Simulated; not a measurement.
# Bi4Nd2Au2, a composed functional: a self-consistent calculation at fixed positions

Program: an electronic-structure code (development build), plane waves with its own PAW datasets. The cell matches entry 1561800 of the Crystallography Open Database, at 1.043 times its volume per atom.

## Input

Lengths are in Å, energies in eV and positions fractional. Keys for the starting density, mixing and convergence are left out.

```yaml
crystal:
  lattice:
    - [4.66758347, 0.0, 0.0]
    - [0.0, 4.66758347, 0.0]
    - [0.0, 0.0, 9.9995014]
  atoms:
    - { symbol: Bi, position: [0.25, 0.25, 0.8174] }
    - { symbol: Bi, position: [0.75, 0.75, 0.1826] }
    - { symbol: Nd, position: [0.75, 0.75, 0.7617] }
    - { symbol: Nd, position: [0.25, 0.25, 0.2383] }
    - { symbol: Bi, position: [0.75, 0.25, 0.5] }
    - { symbol: Bi, position: [0.25, 0.75, 0.5] }
    - { symbol: Au, position: [0.75, 0.25, 0.0] }
    - { symbol: Au, position: [0.25, 0.75, 0.0] }
kpoints:
  mp_grid: { grid: [4, 4, 2], shift: [0.0, 0.0, 0.0] }
magnetization:
  spin_polarized: false
scf:
  occupations: { method: fermi_dirac, width: 0.0164 }
  lower_state_search: "off"
hamiltonian:
  pseudopotentials: { kind: paw }
  xc: { exchange: { slater: 0.18, rpbe: 0.82 }, correlation: pbe }
basis:
  ecutwfc: 420
```

## Result

- Free energy: -90116.3014 eV per cell, -11264.5377 eV per atom (its zero depends on the PAW datasets)
- Energy extrapolated to zero smearing: -90116.2724 eV per cell
- Valence electrons: 126
- k-points at the start of the run: 12
- Spin: not polarised

Electrons near each atom are the smooth valence density's integral over a sphere (radii in Å: Bi 1.40, Nd 1.40, Au 1.40). The spheres may overlap, only waves up to 11 Å⁻¹ are summed, and the values aren't ionic charges.

| Atom | Electrons |
|---|---|
| Bi 1 | 12.89 |
| Bi 2 | 12.89 |
| Nd 3 | 11.49 |
| Nd 4 | 11.49 |
| Bi 5 | 12.84 |
| Bi 6 | 12.84 |
| Au 7 | 17.83 |
| Au 8 | 17.83 |

Long-wave Fourier components of the smooth valence density, as its integral over the cell times exp(-iG·r), in electrons:

| h k l | d, Å | Re | Im |
|---|---|---|---|
| 0 0 1 | 9.999 | 21.6 | 0.00 |
| 0 0 2 | 5.000 | 19.2 | 0.00 |
| 0 1 1 | 4.229 | 1.01 | 0.00 |
| 0 1 -1 | 4.229 | -1.01 | 0.00 |
| 1 0 1 | 4.229 | 1.01 | 0.00 |
| 1 0 -1 | 4.229 | -1.01 | 0.00 |
| 0 1 2 | 3.412 | 11.2 | 0.00 |
| 0 1 -2 | 3.412 | -11.2 | 0.00 |
| 1 0 2 | 3.412 | 11.2 | 0.00 |
| 1 0 -2 | 3.412 | -11.2 | 0.00 |
| 0 0 3 | 3.333 | -12.0 | 0.00 |
| 1 1 0 | 3.300 | 10.9 | 0.00 |
| 1 -1 0 | 3.300 | -10.9 | 0.00 |
| 1 1 1 | 3.134 | 0.05 | 0.00 |

This state isn't known to be the ground state.
